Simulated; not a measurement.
# MgN2Be2Ni, HSE06: a self-consistent calculation at fixed positions

Program: an electronic-structure code (development build), plane waves with its own PAW datasets. The cell is a crystal's, with a point defect. It was generated, and needn't be a real material.

## Input

Lengths are in Å, energies in eV and positions fractional. Keys for the starting density, mixing and convergence are left out.

```yaml
crystal:
  lattice:
    - [1.570825, 2.7187, 0.045545]
    - [-1.57895, 2.723391, 0.041339]
    - [0.007241, 0.086362, 5.421648]
  atoms:
    - { symbol: Mg, position: [0.978264, 0.99496, 0.994572] }
    - { symbol: "N", position: [0.329904, 0.341147, 0.281454] }
    - { symbol: "N", position: [0.672454, 0.657335, 0.712271] }
    - { symbol: Be, position: [0.366887, 0.319432, 0.611962] }
    - { symbol: Be, position: [0.687471, 0.648755, 0.386585] }
    - { symbol: Ni, position: [0.065391, 0.92569, 0.38514] }
kpoints:
  mp_grid: { grid: [5, 5, 2], shift: [0, 0, 0] }
magnetization:
  spin_polarized: false
scf:
  occupations: { method: methfessel_paxton, width: 0.0487 }
hamiltonian:
  pseudopotentials: { kind: paw }
  xc: hse06
basis:
  ecutwfc: 420
```

## Result

The hybrid ran on the mesh above. Its free energy and density were then corrected to a 7×7×4 mesh, by adding the change that a PBE run showed between the two meshes.

- Free energy: -8713.1279 eV per cell, -1452.1880 eV per atom (its zero depends on the PAW datasets)
- Valence electrons: 42
- k-points at the start of the run: 26
- Spin: not polarised

Electrons near each atom are the smooth valence density's integral over a sphere (radii in Å: Mg 1.40, N 1.02, Be 1.31, Ni 1.38). The spheres may overlap, only waves up to 11 Å⁻¹ are summed, and the values aren't ionic charges.

| Atom | Electrons |
|---|---|
| Mg 1 | 9.39 |
| N 2 | 5.31 |
| N 3 | 4.97 |
| Be 4 | 3.32 |
| Be 5 | 5.35 |
| Ni 6 | 19.94 |

Long-wave Fourier components of the smooth valence density, as its integral over the cell times exp(-iG·r), in electrons:

| h k l | d, Å | Re | Im |
|---|---|---|---|
| 0 0 1 | 5.420 | -7.72 | -10.6 |
| 0 1 0 | 2.729 | 14.6 | 6.20 |
| 1 0 0 | 2.722 | 15.3 | -4.18 |
| 1 1 0 | 2.720 | 16.4 | 1.86 |
| 0 0 2 | 2.710 | 2.78 | 13.2 |
| 1 1 1 | 2.463 | 2.89 | -7.26 |
| 0 1 1 | 2.451 | -1.51 | -11.2 |
| 1 0 1 | 2.451 | -9.10 | -2.88 |
| 0 1 -1 | 2.425 | -0.30 | 2.94 |
| 1 0 -1 | 2.415 | 6.51 | 11.6 |
| 1 1 -1 | 2.401 | -6.91 | 8.51 |
| 1 1 2 | 1.951 | 6.65 | 11.7 |
| 1 0 2 | 1.938 | 13.7 | 10.1 |
| 0 1 2 | 1.936 | 5.11 | 10.4 |

This state isn't known to be the ground state.
